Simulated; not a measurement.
# GeI2, a composed functional: a self-consistent calculation at fixed positions

Program: an electronic-structure code (development build), plane waves with its own PAW datasets. The cell is strained, with displaced atoms. It was generated, and needn't be a real material.

## Input

Lengths are in Å, energies in eV and positions fractional. Keys for the starting density, mixing and convergence are left out.

```yaml
crystal:
  lattice:
    - [2.036383, 3.581458, 0.008083]
    - [-2.100006, 3.61819, 0.005256]
    - [0.00458, 0.012474, 6.691414]
  atoms:
    - { symbol: Ge, position: [0.00855, 0.994476, 0.007183] }
    - { symbol: I, position: [0.349453, 0.334672, 0.26067] }
    - { symbol: I, position: [0.325853, 0.332549, 0.74953] }
kpoints:
  mp_grid: { grid: [3, 3, 2], shift: [0, 0, 0] }
magnetization:
  spin_polarized: false
scf:
  occupations: { method: methfessel_paxton, width: 0.0472 }
hamiltonian:
  pseudopotentials: { kind: paw }
  xc:
    exchange: hjs_pbesol
    correlation: pbesol
    exx: { coeff: 0.342, omega: 0.231 }
basis:
  ecutwfc: 420
```

## Result

The hybrid ran on the mesh above. Its free energy and density were then corrected to a 5×5×3 mesh, by adding the change that a PBEsol run showed between the two meshes.

- Free energy: -19207.2994 eV per cell, -6402.4331 eV per atom (its zero depends on the PAW datasets)
- Valence electrons: 48
- k-points at the start of the run: 10
- Spin: not polarised

Electrons near each atom are the smooth valence density's integral over a sphere (radii in Å: Ge 1.40, I 1.40). The spheres may overlap, only waves up to 11 Å⁻¹ are summed, and the values aren't ionic charges.

| Atom | Electrons |
|---|---|
| Ge 1 | 12.50 |
| I 2 | 15.13 |
| I 3 | 15.13 |

Long-wave Fourier components of the smooth valence density, as its integral over the cell times exp(-iG·r), in electrons:

| h k l | d, Å | Re | Im |
|---|---|---|---|
| 0 0 1 | 6.691 | 11.5 | -0.53 |
| 0 1 0 | 3.614 | -1.22 | -19.8 |
| 1 1 0 | 3.599 | -0.54 | 20.2 |
| 1 0 0 | 3.559 | -1.65 | -20.2 |
| 0 0 2 | 3.346 | -11.9 | 0.50 |
| 0 1 1 | 3.181 | 10.3 | 0.58 |
| 0 1 -1 | 3.179 | 10.1 | 1.25 |
| 1 1 1 | 3.175 | 10.9 | -2.76 |
| 1 1 -1 | 3.165 | 9.33 | 1.17 |
| 1 0 1 | 3.146 | 11.0 | 0.88 |
| 1 0 -1 | 3.138 | 9.38 | -0.88 |
| 0 1 2 | 2.456 | 17.7 | 13.2 |
| 1 1 2 | 2.455 | 15.3 | -15.8 |
| 0 1 -2 | 2.454 | 15.8 | 15.8 |

This state isn't known to be the ground state.
